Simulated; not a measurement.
# O2RhLi, PBE0: a self-consistent calculation at fixed positions

Program: an electronic-structure code (development build), plane waves with its own PAW datasets. The cell is a known structure type with other elements put in, at an estimated volume. It was generated, and needn't be a real material.

## Input

Lengths are in Å, energies in eV and positions fractional. Keys for the starting density, mixing and convergence are left out.

```yaml
crystal:
  lattice:
    - [0.0, 2.67393567, 0.0]
    - [2.49162165, -1.33696784, 0.0]
    - [-0.66132249, 1.33696784, -4.89535905]
  atoms:
    - { symbol: O, position: [0.278, 0.761, 0.205] }
    - { symbol: O, position: [0.722, 0.239, 0.795] }
    - { symbol: Rh, position: [0.0, 0.0, 0.0] }
    - { symbol: Li, position: [0.5, 0.5, 0.5] }
kpoints:
  mp_grid: { grid: [3, 3, 1], shift: [0, 0, 0] }
magnetization:
  spin_polarized: true
scf:
  occupations: { method: fermi_dirac }
hamiltonian:
  pseudopotentials: { kind: paw }
  xc: pbe0
basis:
  ecutwfc: 420
```

## Result

The hybrid ran on the mesh above. Its free energy and density were then corrected to a 8×7×4 mesh, by adding the change that a PBE run showed between the two meshes.

- Free energy: -7741.7157 eV per cell, -1935.4289 eV per atom (its zero depends on the PAW datasets)
- Valence electrons: 32
- k-points at the start of the run: 5
- Spin: collinear, with every site's spin moment under 0.01 μB

Electrons near each atom are the smooth valence density's integral over a sphere (radii in Å: O 0.95, Rh 1.40, Li 1.40). The spheres may overlap, only waves up to 11 Å⁻¹ are summed, and the values aren't ionic charges.

| Atom | Electrons |
|---|---|
| O 1 | 6.02 |
| O 2 | 6.02 |
| Rh 3 | 18.34 |
| Li 4 | 3.21 |

Long-wave Fourier components of the smooth valence density, as the integral over the cell of the density times exp(-iG·r), in electrons:

| h k l | d, Å | Re | Im |
|---|---|---|---|
| 0 0 1 | 4.895 | 14.6 | 0.00 |
| 0 1 0 | 2.469 | 7.76 | 0.00 |
| 0 0 2 | 2.448 | 3.91 | 0.00 |
| 0 1 -1 | 2.334 | 3.02 | 0.00 |
| 1 0 0 | 2.320 | 5.39 | 0.00 |
| 1 -1 1 | 2.320 | 5.39 | 0.00 |
| 1 0 1 | 2.254 | 2.50 | 0.00 |
| 1 -1 0 | 2.254 | 2.50 | 0.00 |
| 0 1 1 | 2.095 | 15.1 | 0.00 |
| 1 0 -1 | 1.968 | 13.4 | 0.00 |
| 1 -1 2 | 1.968 | 13.4 | 0.00 |
| 0 1 -2 | 1.868 | 1.39 | 0.00 |
| 1 0 2 | 1.853 | 2.50 | 0.00 |
| 1 -1 -1 | 1.853 | 2.50 | 0.00 |

This state isn't known to be the ground state.
